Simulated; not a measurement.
# Fe2S4, r2SCAN: a self-consistent calculation at fixed positions

Program: an electronic-structure code (development build), plane waves with its own PAW datasets. The cell is a known structure type with other elements put in, at an estimated volume. It was generated, and needn't be a real material.

## Input

Lengths are in Å, energies in eV and positions fractional. Keys for the starting density, mixing and convergence are left out.

```yaml
crystal:
  lattice:
    - [3.328034, 0.0, 0.0]
    - [-1.664017, 2.882164, 0.0]
    - [0.0, 0.0, 11.294402]
  atoms:
    - { symbol: Fe, position: [0.0, 0.0, 0.0], spin: 4.0 }
    - { symbol: Fe, position: [0.0, 0.0, 0.5], spin: -4.0 }
    - { symbol: S, position: [0.3333, 0.6667, 0.125] }
    - { symbol: S, position: [0.3333, 0.6667, 0.625] }
    - { symbol: S, position: [0.6667, 0.3333, 0.375] }
    - { symbol: S, position: [0.6667, 0.3333, 0.875] }
kpoints:
  mp_grid: { grid: [6, 6, 2], shift: [0.0, 0.0, 0.0] }
magnetization:
  spin_polarized: true
scf:
  occupations: { method: gaussian, width: 0.0635 }
hamiltonian:
  pseudopotentials: { kind: paw }
  xc: r2scan
basis:
  ecutwfc: 500
```

## Result

- Free energy: -12596.4262 eV per cell, -2099.4044 eV per atom (its zero depends on the PAW datasets)
- Energy extrapolated to zero smearing: -12596.4248 eV per cell
- Valence electrons: 56
- k-points at the start of the run: 26
- Spin: collinear
- Total spin moment of the cell: about 0.0 μB

Electrons near each atom are the smooth valence density's integral over a sphere (radii in Å: Fe 1.40, S 1.32). The spheres may overlap, only waves up to 11 Å⁻¹ are summed, and the values aren't ionic charges. The spin moments are the program's own, from other spheres that don't overlap.

| Atom | Electrons | Spin moment, μB |
|---|---|---|
| Fe 1 | 15.70 | 2.05 |
| Fe 2 | 15.70 | -2.05 |
| S 3 | 5.24 | -0.05 |
| S 4 | 5.24 | 0.05 |
| S 5 | 5.24 | 0.05 |
| S 6 | 5.24 | -0.05 |

Long-wave Fourier components of the smooth valence density, as the integral over the cell of the density times exp(-iG·r), in electrons:

| h k l | d, Å | Re | Im |
|---|---|---|---|
| 0 0 2 | 5.647 | 28.5 | 0.00 |
| 0 1 0 | 2.882 | 17.4 | 0.00 |
| 1 0 0 | 2.882 | 17.4 | 0.00 |
| 1 -1 0 | 2.882 | 17.4 | 0.00 |
| 0 0 4 | 2.824 | 12.8 | 0.00 |
| 0 1 2 | 2.567 | 27.0 | 0.00 |
| 0 1 -2 | 2.567 | 14.0 | 0.00 |
| 1 0 2 | 2.567 | 14.0 | 0.00 |
| 1 0 -2 | 2.567 | 27.0 | 0.00 |
| 1 -1 2 | 2.567 | 26.9 | 0.00 |
| 1 -1 -2 | 2.567 | 14.1 | 0.00 |
| 0 1 4 | 2.017 | 18.6 | 0.00 |
| 0 1 -4 | 2.017 | 18.4 | 0.00 |
| 1 0 4 | 2.017 | 18.4 | 0.00 |

This state isn't known to be the ground state.
